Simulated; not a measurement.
# Te2Ni2Lu7, PBE: a self-consistent calculation at fixed positions

Program: an electronic-structure code (development build), plane waves with its own PAW datasets. The cell is strained, with displaced atoms. It was generated, and needn't be a real material.

## Input

Lengths are in Å, energies in eV and positions fractional. Keys for the starting density, mixing and convergence are left out.

```yaml
crystal:
  lattice:
    - [-1.95634, 7.462494, 4.607958]
    - [3.847195, 0.03028, -0.075375]
    - [2.07602, 7.77144, -5.056308]
  atoms:
    - { symbol: Te, position: [0.323809, 0.303543, 0.67159] }
    - { symbol: Ni, position: [0.298313, 0.068545, 0.174765] }
    - { symbol: Ni, position: [0.818378, 0.042413, 0.706912] }
    - { symbol: Te, position: [0.729155, 0.270467, 0.27166] }
    - { symbol: Lu, position: [0.083366, 0.734435, 0.600745] }
    - { symbol: Lu, position: [0.366348, 0.713334, 0.927641] }
    - { symbol: Lu, position: [0.988946, 0.965935, 0.992675] }
    - { symbol: Lu, position: [0.724193, 0.56657, 0.544303] }
    - { symbol: Lu, position: [0.434909, 0.549921, 0.293508] }
    - { symbol: Lu, position: [0.68835, 0.400774, 0.933549] }
    - { symbol: Lu, position: [0.042179, 0.369719, 0.322467] }
kpoints:
  mp_grid: { grid: [3, 5, 2], shift: [0.5, 0.5, 0.0] }
magnetization:
  spin_polarized: false
scf:
  occupations: { method: fermi_dirac }
  lower_state_search: "off"
hamiltonian:
  pseudopotentials: { kind: paw }
  xc: pbe
basis:
  ecutwfc: 420
```

## Result

- Free energy: -128772.8756 eV per cell, -11706.6251 eV per atom (its zero depends on the PAW datasets)
- Energy extrapolated to zero smearing: -128772.7251 eV per cell
- Valence electrons: 243
- k-points at the start of the run: 16
- Spin: not polarised

Electrons near each atom are the smooth valence density's integral over a sphere (radii in Å: Te 1.40, Ni 1.38, Lu 1.40). The spheres may overlap, only waves up to 11 Å⁻¹ are summed, and the values aren't ionic charges.

| Atom | Electrons |
|---|---|
| Te 1 | 14.25 |
| Ni 2 | 17.59 |
| Ni 3 | 17.63 |
| Te 4 | 14.27 |
| Lu 5 | 22.82 |
| Lu 6 | 22.79 |
| Lu 7 | 22.75 |
| Lu 8 | 22.87 |
| Lu 9 | 22.87 |
| Lu 10 | 22.89 |
| Lu 11 | 22.91 |

Long-wave Fourier components of the smooth valence density, as the integral over the cell of the density times exp(-iG·r), in electrons:

| h k l | d, Å | Re | Im |
|---|---|---|---|
| 0 0 1 | 8.322 | 2.13 | -2.78 |
| 1 0 0 | 7.897 | 10.1 | 2.44 |
| 1 0 1 | 7.607 | -35.5 | 0.35 |
| 1 0 -1 | 4.786 | 3.74 | -18.0 |
| 1 0 2 | 4.593 | 4.94 | 0.72 |
| 2 0 1 | 4.377 | 4.49 | -2.04 |
| 0 0 2 | 4.161 | -0.95 | 1.84 |
| 2 0 0 | 3.949 | -15.6 | 16.1 |
| 2 0 2 | 3.803 | 1.17 | 0.28 |
| 0 1 1 | 3.740 | 6.18 | 13.0 |
| 1 -1 0 | 3.715 | 12.8 | -12.0 |
| 1 -1 -1 | 3.616 | -12.1 | -3.74 |
| 0 1 0 | 3.521 | -28.0 | -1.07 |
| 0 1 2 | 3.311 | 6.71 | 8.32 |

This state isn't known to be the ground state. Spin polarisation was switched off, and a magnetic state may lie much lower.
